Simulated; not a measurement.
# Ba2S6, PBE with spin-orbit coupling: a self-consistent calculation at fixed positions

Program: an electronic-structure code (development build), plane waves with its own PAW datasets. The cell is a known structure type with other elements put in, then strained and with its atoms displaced. It was generated, and needn't be a real material.

## Input

Lengths are in Å, energies in eV and positions fractional. Keys for the starting density, mixing and convergence are left out.

```yaml
crystal:
  lattice:
    - [7.085924, 0.18967, 0.059007]
    - [0.18967, 7.143677, 0.073673]
    - [0.034443, 0.043003, 4.159303]
  atoms:
    - { symbol: Ba, position: [0.989834, 0.993198, 0.046209] }
    - { symbol: Ba, position: [0.509576, 0.506781, 0.022728] }
    - { symbol: S, position: [0.199548, 0.688907, 0.485025] }
    - { symbol: S, position: [0.680721, 0.832186, 0.54877] }
    - { symbol: S, position: [0.798998, 0.305977, 0.502016] }
    - { symbol: S, position: [0.317482, 0.1904, 0.510705] }
    - { symbol: S, position: [0.030493, 0.482277, 0.258591] }
    - { symbol: S, position: [0.484718, 0.99099, 0.832243] }
kpoints:
  mp_grid: { grid: [3, 3, 4], shift: [0.5, 0.0, 0.0] }
magnetization:
  noncollinear: true
  spin_orbit: true
scf:
  occupations: { method: gaussian, width: 0.0353 }
hamiltonian:
  pseudopotentials: { kind: paw_fr }
  xc: pbe
basis:
  ecutwfc: 420
```

## Result

- Free energy: -17328.9476 eV per cell, -2166.1184 eV per atom (its zero depends on the PAW datasets)
- Energy extrapolated to zero smearing: -17328.9476 eV per cell
- Valence electrons: 56
- k-points at the start of the run: 19
- Spin: spinor wavefunctions, with every site's spin moment under 0.01 μB

Electrons near each atom are the smooth valence density's integral over a sphere (radii in Å: Ba 1.40, S 1.32). The spheres may overlap, only waves up to 11 Å⁻¹ are summed, and the values aren't ionic charges.

| Atom | Electrons |
|---|---|
| Ba 1 | 7.33 |
| Ba 2 | 7.34 |
| S 3 | 5.28 |
| S 4 | 5.36 |
| S 5 | 5.20 |
| S 6 | 5.22 |
| S 7 | 5.20 |
| S 8 | 5.33 |

Long-wave Fourier components of the smooth valence density, as its integral over the cell times exp(-iG·r), in electrons:

| h k l | d, Å | Re | Im |
|---|---|---|---|
| 0 1 0 | 7.135 | 0.77 | -0.01 |
| 1 0 0 | 7.078 | -1.23 | -0.50 |
| 1 1 0 | 5.164 | 2.16 | 0.44 |
| 1 -1 0 | 4.897 | 1.00 | 1.66 |
| 0 0 1 | 4.158 | -3.31 | -1.67 |
| 0 1 1 | 3.624 | 0.43 | 6.99 |
| 1 0 1 | 3.610 | -2.57 | -6.69 |
| 0 2 0 | 3.567 | 6.13 | 1.50 |
| 0 1 -1 | 3.562 | 2.02 | -5.06 |
| 1 0 -1 | 3.561 | 0.05 | 7.65 |
| 2 0 0 | 3.539 | 5.14 | -0.65 |
| 1 1 1 | 3.281 | 8.27 | -3.32 |
| 1 2 0 | 3.256 | -7.69 | 0.86 |
| 2 1 0 | 3.239 | 7.28 | 2.77 |

This state isn't known to be the ground state.
